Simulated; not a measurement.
# Tb4Sn2S10, a composed functional: a self-consistent calculation at fixed positions

Program: an electronic-structure code (development build), plane waves with its own PAW datasets. The cell is disordered. It was generated, and needn't be a real material.

## Input

Lengths are in Å, energies in eV and positions fractional. Keys for the starting density, mixing and convergence are left out.

```yaml
crystal:
  lattice:
    - [6.246984, -0.36481, -0.081919]
    - [-0.126411, 6.708872, -0.022561]
    - [0.332771, -1.111722, 7.914107]
  atoms:
    - { symbol: Tb, position: [0.074317, 0.198225, 0.335423] }
    - { symbol: Tb, position: [0.309289, 0.646213, 0.046621] }
    - { symbol: Tb, position: [0.539891, 0.958182, 0.386518] }
    - { symbol: Tb, position: [0.144866, 0.863047, 0.708509] }
    - { symbol: Sn, position: [0.785951, 0.683753, 0.933848] }
    - { symbol: Sn, position: [0.540671, 0.385494, 0.282918] }
    - { symbol: S, position: [0.899998, 0.506135, 0.173661] }
    - { symbol: S, position: [0.340681, 0.192021, 0.02653] }
    - { symbol: S, position: [0.926519, 0.096759, 0.988596] }
    - { symbol: S, position: [0.850727, 0.53096, 0.520789] }
    - { symbol: S, position: [0.596887, 0.017563, 0.751235] }
    - { symbol: S, position: [0.956388, 0.793379, 0.372489] }
    - { symbol: S, position: [0.248296, 0.606836, 0.403897] }
    - { symbol: S, position: [0.551877, 0.340613, 0.61154] }
    - { symbol: S, position: [0.20394, 0.303789, 0.787091] }
    - { symbol: S, position: [0.827136, 0.31479, 0.801167] }
kpoints:
  mp_grid: { grid: [3, 3, 3], shift: [0.0, 0.0, 0.0] }
magnetization:
  spin_polarized: false
scf:
  occupations: { method: fermi_dirac, width: 0.0143 }
  lower_state_search: standard
hamiltonian:
  pseudopotentials: { kind: paw }
  xc: { exchange: r2scan, correlation: pbe }
basis:
  ecutwfc: 500
```

## Result

- Free energy: -60938.6380 eV per cell, -3808.6649 eV per atom (its zero depends on the PAW datasets)
- Energy extrapolated to zero smearing: -60938.6350 eV per cell
- Valence electrons: 164
- k-points at the start of the run: 14
- Spin: not polarised

Electrons near each atom are the smooth valence density's integral over a sphere (radii in Å: Tb 1.40, Sn 1.40, S 1.32). The spheres may overlap, only waves up to 11 Å⁻¹ are summed, and the values aren't ionic charges.

| Atom | Electrons |
|---|---|
| Tb 1 | 16.79 |
| Tb 2 | 16.77 |
| Tb 3 | 16.78 |
| Tb 4 | 16.75 |
| Sn 5 | 12.28 |
| Sn 6 | 12.39 |
| S 7 | 5.57 |
| S 8 | 5.35 |
| S 9 | 5.35 |
| S 10 | 5.47 |
| S 11 | 5.33 |
| S 12 | 5.57 |
| S 13 | 5.56 |
| S 14 | 5.40 |
| S 15 | 5.37 |
| S 16 | 5.41 |

Long-wave Fourier components of the smooth valence density, as the integral over the cell of the density times exp(-iG·r), in electrons:

| h k l | d, Å | Re | Im |
|---|---|---|---|
| 0 0 1 | 7.914 | -2.21 | -14.1 |
| 0 1 0 | 6.623 | 0.07 | 4.88 |
| 1 0 0 | 6.237 | 2.37 | -11.3 |
| 0 1 -1 | 5.473 | -3.20 | 2.34 |
| 1 0 1 | 4.962 | 1.62 | 9.11 |
| 1 0 -1 | 4.838 | 3.96 | -14.0 |
| 0 1 1 | 4.760 | -30.7 | 20.7 |
| 1 -1 0 | 4.715 | -2.77 | -5.26 |
| 1 1 0 | 4.385 | 5.47 | -3.51 |
| 1 -1 1 | 4.282 | 27.4 | 2.32 |
| 1 1 -1 | 3.963 | 10.3 | -4.56 |
| 0 0 2 | 3.957 | -6.82 | 25.2 |
| 1 -1 -1 | 3.853 | -10.9 | 11.0 |
| 1 1 1 | 3.719 | 3.41 | 9.30 |

This state isn't known to be the ground state. Spin polarisation was switched off, and a magnetic state may lie much lower.
